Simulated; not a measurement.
# ScNi2O8K3, BLYP: a self-consistent calculation at fixed positions

Program: an electronic-structure code (development build), plane waves with its own PAW datasets. The cell is a known structure type with other elements put in, at an estimated volume. It was generated, and needn't be a real material.

## Input

Lengths are in Å, energies in eV and positions fractional. Keys for the starting density, mixing and convergence are left out.

```yaml
crystal:
  lattice:
    - [5.67089307, 0.0, 0.0]
    - [-2.83544604, 4.9111398, 0.0]
    - [0.0, 0.0, 7.35411573]
  atoms:
    - { symbol: Sc, position: [0.0, 0.0, 0.5] }
    - { symbol: Ni, position: [0.6667, 0.3333, 0.74601] }
    - { symbol: Ni, position: [0.3333, 0.6667, 0.25399] }
    - { symbol: O, position: [0.6667, 0.3333, 0.965] }
    - { symbol: O, position: [0.3333, 0.6667, 0.035] }
    - { symbol: O, position: [0.3402, 0.17011, 0.6665] }
    - { symbol: O, position: [0.82989, 0.17009, 0.6665] }
    - { symbol: O, position: [0.82991, 0.6598, 0.6665] }
    - { symbol: O, position: [0.17011, 0.3402, 0.3335] }
    - { symbol: O, position: [0.17009, 0.82989, 0.3335] }
    - { symbol: O, position: [0.6598, 0.82991, 0.3335] }
    - { symbol: K, position: [0.6667, 0.3333, 0.31028] }
    - { symbol: K, position: [0.3333, 0.6667, 0.68972] }
    - { symbol: K, position: [0.0, 0.0, 0.0] }
kpoints:
  mp_grid: { grid: [4, 4, 3], shift: [0.0, 0.0, 0.5] }
magnetization:
  spin_polarized: false
scf:
  occupations: { method: fermi_dirac }
  lower_state_search: "off"
hamiltonian:
  pseudopotentials: { kind: paw }
  xc: blyp
basis:
  ecutwfc: 420
```

## Result

- Free energy: -23022.7705 eV per cell, -1644.4836 eV per atom (its zero depends on the PAW datasets)
- Energy extrapolated to zero smearing: -23022.5899 eV per cell
- Valence electrons: 122
- k-points at the start of the run: 17
- Spin: not polarised

Electrons near each atom are the smooth valence density's integral over a sphere (radii in Å: Sc 1.40, Ni 1.38, O 0.95, K 1.40). The spheres may overlap, only waves up to 11 Å⁻¹ are summed, and the values aren't ionic charges.

| Atom | Electrons |
|---|---|
| Sc 1 | 10.13 |
| Ni 2 | 20.17 |
| Ni 3 | 20.17 |
| O 4 | 5.63 |
| O 5 | 5.63 |
| O 6 | 5.68 |
| O 7 | 5.68 |
| O 8 | 5.68 |
| O 9 | 5.68 |
| O 10 | 5.68 |
| O 11 | 5.68 |
| K 12 | 7.90 |
| K 13 | 7.90 |
| K 14 | 7.81 |

Long-wave Fourier components of the smooth valence density, as its integral over the cell times exp(-iG·r), in electrons:

| h k l | d, Å | Re | Im |
|---|---|---|---|
| 0 0 1 | 7.354 | -14.6 | 0.00 |
| 0 1 0 | 4.911 | -8.02 | 0.00 |
| 1 0 0 | 4.911 | -8.02 | 0.00 |
| 1 -1 0 | 4.911 | -8.06 | 0.00 |
| 0 1 1 | 4.084 | 19.8 | 0.00 |
| 0 1 -1 | 4.084 | -31.8 | 0.00 |
| 1 0 1 | 4.084 | -31.8 | 0.00 |
| 1 0 -1 | 4.084 | 19.8 | 0.00 |
| 1 -1 1 | 4.084 | 19.8 | 0.00 |
| 1 -1 -1 | 4.084 | -31.8 | 0.00 |
| 0 0 2 | 3.677 | -30.2 | 0.00 |
| 0 1 2 | 2.943 | 23.1 | 0.00 |
| 0 1 -2 | 2.943 | 20.9 | 0.00 |
| 1 0 2 | 2.943 | 20.9 | 0.00 |

This state isn't known to be the ground state.
